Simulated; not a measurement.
# F6AgMnCs2, a composed functional: a self-consistent calculation at fixed positions

Program: an electronic-structure code (development build), plane waves with its own PAW datasets. The cell is a slab in vacuum. It was generated, and needn't be a real material.

## Input

Lengths are in Å, energies in eV and positions fractional. Keys for the starting density, mixing and convergence are left out.

```yaml
crystal:
  lattice:
    - [6.520721, 0.0, 0.0]
    - [3.440898, 5.413307, 0.0]
    - [0.0, 0.0, 20.90832877]
  atoms:
    - { symbol: F, position: [0.22103, 0.847939, 0.41518563], spin: 0.0 }
    - { symbol: F, position: [0.477285, 0.388293, 0.53878655], spin: 0.0 }
    - { symbol: F, position: [0.022238, 0.380914, 0.54032019], spin: 0.0 }
    - { symbol: F, position: [0.829022, 0.813868, 0.41592686], spin: 0.0 }
    - { symbol: F, position: [0.821639, 0.26394, 0.40653656], spin: 0.0 }
    - { symbol: F, position: [0.460782, 0.972847, 0.53945191], spin: 0.0 }
    - { symbol: Ag, position: [0.650688, 0.586715, 0.46879614], spin: 0.0 }
    - { symbol: Mn, position: [0.291826, 0.247216, 0.59346344], spin: 4.5 }
    - { symbol: Cs, position: [0.30234, 0.272636, 0.42210717], spin: 0.0 }
    - { symbol: Cs, position: [0.983885, 0.931591, 0.53776472], spin: 0.0 }
kpoints:
  mp_grid: { grid: [3, 4, 1], shift: [0.0, 0.5, 0.0] }
magnetization:
  spin_polarized: true
scf:
  occupations: { method: fermi_dirac }
hamiltonian:
  pseudopotentials: { kind: paw }
  xc:
    exchange: { pbe: { weight: 1.0, kappa: 0.842, mu: 0.1196 } }
    correlation: pbesol
efield:
  axis: 3
  dipole_correction: true
  amplitude: 0.075
basis:
  ecutwfc: 420
```

## Result

- Free energy: -27350.4879 eV per cell, -2735.0488 eV per atom (its zero depends on the PAW datasets)
- Energy extrapolated to zero smearing: -27350.4284 eV per cell
- Valence electrons: 94
- k-points at the start of the run: 6
- Spin: collinear
- Total spin moment of the cell: about 4.0 μB

Electrons near each atom are the smooth valence density's integral over a sphere (radii in Å: F 0.96, Ag 1.40, Mn 1.40, Cs 1.40). The spheres may overlap, only waves up to 11 Å⁻¹ are summed, and the values aren't ionic charges. The spin moments are the program's own, from other spheres that don't overlap.

| Atom | Electrons | Spin moment, μB |
|---|---|---|
| F 1 | 6.51 | -0.30 |
| F 2 | 6.62 | 0.04 |
| F 3 | 6.69 | 0.08 |
| F 4 | 6.52 | -0.26 |
| F 5 | 6.54 | -0.26 |
| F 6 | 6.68 | 0.09 |
| Ag 7 | 17.69 | -0.24 |
| Mn 8 | 14.42 | 3.63 |
| Cs 9 | 6.69 | 0.00 |
| Cs 10 | 6.68 | 0.00 |

Long-wave Fourier components of the smooth valence density, as its integral over the cell times exp(-iG·r), in electrons:

| h k l | d, Å | Re | Im |
|---|---|---|---|
| 0 0 1 | 20.908 | -85.2 | -3.55 |
| 0 0 2 | 10.454 | 61.8 | 5.57 |
| 0 0 3 | 6.969 | -31.4 | -5.13 |
| 1 1 0 | 5.668 | -10.9 | -9.78 |
| 1 0 0 | 5.503 | -7.96 | -2.51 |
| 1 1 1 | 5.470 | 4.68 | 0.83 |
| 1 1 -1 | 5.470 | 13.9 | 19.3 |
| 0 1 0 | 5.413 | -6.62 | -10.6 |
| 1 0 1 | 5.322 | 18.4 | -2.21 |
| 1 0 -1 | 5.322 | -2.30 | 3.77 |
| 0 1 1 | 5.240 | 16.5 | 8.84 |
| 0 1 -1 | 5.240 | -2.27 | 7.40 |
| 0 0 4 | 5.227 | 2.97 | 2.23 |
| 1 1 2 | 4.982 | 3.20 | 4.58 |

This state isn't known to be the ground state.
